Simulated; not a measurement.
# La2O6Co2, PBE +U: a self-consistent calculation at fixed positions

Program: an electronic-structure code (development build), plane waves with its own PAW datasets. The cell matches entry 1530874 of the Crystallography Open Database, at 0.999 times its volume per atom.

## Input

Lengths are in Å, energies in eV and positions fractional. Keys for the starting density, mixing and convergence are left out.

```yaml
crystal:
  lattice:
    - [5.33945309, 0.0, 0.0]
    - [2.58942883, 4.66954245, 0.0]
    - [2.58942883, 1.52498683, 4.4135054]
  atoms:
    - { symbol: La, position: [0.25, 0.25, 0.25] }
    - { symbol: La, position: [0.75, 0.75, 0.75] }
    - { symbol: O, position: [0.1978, 0.3021, 0.75] }
    - { symbol: O, position: [0.75, 0.1978, 0.3021] }
    - { symbol: O, position: [0.3021, 0.75, 0.1978] }
    - { symbol: O, position: [0.8022, 0.6979, 0.25] }
    - { symbol: O, position: [0.25, 0.8022, 0.6979] }
    - { symbol: O, position: [0.6979, 0.25, 0.8022] }
    - { symbol: Co, position: [0.0, 0.0, 0.0], spin: 3.0 }
    - { symbol: Co, position: [0.5, 0.5, 0.5], spin: 3.0 }
kpoints:
  mp_grid: { grid: [4, 4, 4], shift: [0.5, 0.5, 0.5] }
magnetization:
  spin_polarized: true
scf:
  occupations: { method: fermi_dirac }
hamiltonian:
  pseudopotentials: { kind: paw }
  xc: pbe
  hubbard:
    projectors: all-electron-ortho-atomic
    sites: [{ species: Co, l: d, u_eff: 4.38 }]
basis:
  ecutwfc: 420
```

## Result

- Free energy: -26159.9056 eV per cell, -2615.9906 eV per atom (its zero depends on the PAW datasets)
- Energy extrapolated to zero smearing: -26159.8865 eV per cell
- Valence electrons: 92
- k-points at the start of the run: 32 (the crystal's symmetry wasn't imposed)
- Spin: collinear
- Total spin moment of the cell: about 4.0 μB

Electrons near each atom are the smooth valence density's integral over a sphere (radii in Å: La 1.40, O 0.95, Co 1.39). The spheres may overlap, only waves up to 11 Å⁻¹ are summed, and the values aren't ionic charges. The spin moments are the program's own, from other spheres that don't overlap.

| Atom | Electrons | Spin moment, μB |
|---|---|---|
| La 1 | 8.27 | 0.01 |
| La 2 | 8.27 | 0.01 |
| O 3 | 5.73 | -0.05 |
| O 4 | 5.73 | -0.04 |
| O 5 | 5.73 | -0.05 |
| O 6 | 5.73 | -0.05 |
| O 7 | 5.73 | -0.04 |
| O 8 | 5.73 | -0.05 |
| Co 9 | 17.71 | 1.96 |
| Co 10 | 17.70 | 1.97 |

Long-wave Fourier components of the smooth valence density, as its integral over the cell times exp(-iG·r), in electrons:

| h k l | d, Å | Re | Im |
|---|---|---|---|
| 0 0 1 | 4.413 | 0.02 | 0.00 |
| 1 1 0 | 3.803 | 25.2 | 0.00 |
| 1 0 1 | 3.803 | 25.2 | 0.00 |
| 0 1 1 | 3.803 | 25.2 | 0.00 |
| 1 -1 0 | 2.710 | 20.9 | 0.00 |
| 0 1 -1 | 2.710 | 20.9 | 0.00 |
| 1 0 -1 | 2.710 | 20.9 | 0.00 |
| 1 2 1 | 2.669 | 22.4 | 0.00 |
| 2 1 1 | 2.669 | 22.4 | 0.00 |
| 1 1 2 | 2.669 | 22.4 | 0.00 |
| 1 -1 1 | 2.309 | 0.06 | 0.00 |
| 1 1 -1 | 2.309 | 0.09 | 0.00 |
| 1 2 0 | 2.296 | 9.07 | 0.00 |
| 0 2 1 | 2.296 | -9.12 | 0.00 |

This state isn't known to be the ground state.
